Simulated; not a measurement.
# NiFe, PBEsol with spin-orbit coupling: a self-consistent calculation at fixed positions

Program: an electronic-structure code (development build), plane waves with its own PAW datasets. The cell is a known structure type with other elements put in, at an estimated volume. It was generated, and needn't be a real material.

## Input

Lengths are in Å, energies in eV and positions fractional. Keys for the starting density, mixing and convergence are left out.

```yaml
crystal:
  lattice:
    - [2.89189412, 0.0, 0.0]
    - [0.0, 2.89189412, 0.0]
    - [0.0, 0.0, 2.89189412]
  atoms:
    - { symbol: Ni, position: [0.0, 0.0, 0.0], spin: 1.66, spin_axis: [0.0, 0.0, 1.0] }
    - { symbol: Fe, position: [0.5, 0.5, 0.5], spin: 3.33, spin_axis: [0.86603, 0.0, -0.5] }
kpoints:
  mp_grid: { grid: [6, 6, 6], shift: [0.5, 0.5, 0.5] }
magnetization:
  noncollinear: true
  spin_orbit: true
scf:
  occupations: { method: fermi_dirac, width: 0.0894 }
hamiltonian:
  pseudopotentials: { kind: paw_fr }
  xc: pbesol
basis:
  ecutwfc: 420
```

## Result

The moments were held by a constraint that the input above leaves out: spin_locking {"lock_directions": true}.

- Free energy: -10253.8320 eV per cell, -5126.9160 eV per atom (its zero depends on the PAW datasets)
- Energy extrapolated to zero smearing: -10253.7768 eV per cell
- Valence electrons: 34
- k-points at the start of the run: 54
- Spin: spinor wavefunctions
- Total spin moment of the cell: about (2.5, 0.0, -1.5) μB

Electrons near each atom are the smooth valence density's integral over a sphere (radii in Å: Ni 1.38, Fe 1.40). The spheres may overlap, only waves up to 11 Å⁻¹ are summed, and the values aren't ionic charges. The spin moments are the program's own, under a smooth weight round each atom that overlaps its neighbours', so an atom can show some of a neighbour's spin and they needn't add up to the total.

| Atom | Electrons | Spin moment (x, y, z), μB |
|---|---|---|
| Ni 1 | 17.74 | 0.06, 0.00, -0.04 |
| Fe 2 | 15.57 | 2.42, 0.00, -1.40 |

Long-wave Fourier components of the smooth valence density, as the integral over the cell of the density times exp(-iG·r), in electrons:

| h k l | d, Å | Re | Im |
|---|---|---|---|
| 0 0 1 | 2.892 | 2.24 | 0.00 |
| 0 1 0 | 2.892 | 2.24 | 0.00 |
| 1 0 0 | 2.892 | 2.24 | 0.00 |
| 0 1 1 | 2.045 | 19.1 | 0.00 |
| 0 1 -1 | 2.045 | 19.1 | 0.00 |
| 1 0 1 | 2.045 | 19.1 | 0.00 |
| 1 0 -1 | 2.045 | 19.1 | 0.00 |
| 1 1 0 | 2.045 | 19.1 | 0.00 |
| 1 -1 0 | 2.045 | 19.1 | 0.00 |
| 1 1 1 | 1.670 | 1.93 | 0.00 |
| 1 1 -1 | 1.670 | 1.93 | 0.00 |
| 1 -1 1 | 1.670 | 1.93 | 0.00 |
| 1 -1 -1 | 1.670 | 1.93 | 0.00 |
| 0 0 2 | 1.446 | 13.1 | 0.00 |
